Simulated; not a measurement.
# Tl5Cl5, r2SCAN: a self-consistent calculation at fixed positions

Program: an electronic-structure code (development build), plane waves with its own PAW datasets. The cell is a slab in vacuum. It was generated, and needn't be a real material.

## Input

Lengths are in Å, energies in eV and positions fractional. Keys for the starting density, mixing and convergence are left out.

```yaml
crystal:
  lattice:
    - [5.387502, 0.0, 0.0]
    - [-0.020108, -3.862117, 0.0]
    - [0.0, 0.0, 28.26046934]
  atoms:
    - { symbol: Tl, position: [0.802071, 0.962155, 0.30077349] }
    - { symbol: Tl, position: [0.208496, 0.993068, 0.40185309] }
    - { symbol: Tl, position: [0.72834, 0.06639, 0.50099317] }
    - { symbol: Tl, position: [0.301785, 0.98613, 0.6020129] }
    - { symbol: Tl, position: [0.753065, 0.93063, 0.68452857] }
    - { symbol: Cl, position: [0.253607, 0.582106, 0.3013261] }
    - { symbol: Cl, position: [0.783171, 0.425132, 0.40656103] }
    - { symbol: Cl, position: [0.23392, 0.492543, 0.4973467] }
    - { symbol: Cl, position: [0.715398, 0.483569, 0.59195152] }
    - { symbol: Cl, position: [0.263594, 0.54401, 0.69922651] }
kpoints:
  mp_grid: { grid: [4, 5, 1], shift: [0.0, 0.5, 0.0] }
magnetization:
  spin_polarized: false
scf:
  occupations: { method: fermi_dirac }
  lower_state_search: "off"
hamiltonian:
  pseudopotentials: { kind: paw }
  xc: r2scan
efield:
  axis: 3
  dipole_correction: true
  amplitude: -0.136
basis:
  ecutwfc: 500
```

## Result

- Free energy: -62721.2751 eV per cell, -6272.1275 eV per atom (its zero depends on the PAW datasets)
- Energy extrapolated to zero smearing: -62721.2751 eV per cell
- Valence electrons: 100
- k-points at the start of the run: 11
- Spin: not polarised

Electrons near each atom are the smooth valence density's integral over a sphere (radii in Å: Tl 1.40, Cl 1.28). The spheres may overlap, only waves up to 11 Å⁻¹ are summed, and the values aren't ionic charges.

| Atom | Electrons |
|---|---|
| Tl 1 | 11.11 |
| Tl 2 | 11.15 |
| Tl 3 | 11.14 |
| Tl 4 | 11.14 |
| Tl 5 | 11.12 |
| Cl 6 | 6.18 |
| Cl 7 | 6.20 |
| Cl 8 | 6.18 |
| Cl 9 | 6.21 |
| Cl 10 | 6.17 |

Long-wave Fourier components of the smooth valence density, as its integral over the cell times exp(-iG·r), in electrons:

| h k l | d, Å | Re | Im |
|---|---|---|---|
| 0 0 1 | 28.261 | -65.9 | -0.23 |
| 0 0 2 | 14.130 | 2.94 | -1.70 |
| 0 0 3 | 9.420 | 23.1 | 2.47 |
| 0 0 4 | 7.065 | -3.29 | 1.29 |
| 0 0 5 | 5.652 | -15.6 | -5.71 |
| 1 0 0 | 5.387 | 1.33 | 4.20 |
| 1 0 1 | 5.292 | 0.21 | -9.41 |
| 1 0 -1 | 5.292 | 0.63 | 6.66 |
| 1 0 2 | 5.034 | -1.06 | 7.13 |
| 1 0 -2 | 5.034 | -5.08 | -12.1 |
| 0 0 6 | 4.710 | 3.97 | 4.07 |
| 1 0 3 | 4.677 | -0.33 | -6.02 |
| 1 0 -3 | 4.677 | 5.57 | 5.23 |
| 1 0 4 | 4.284 | 1.17 | 12.0 |

This state isn't known to be the ground state.
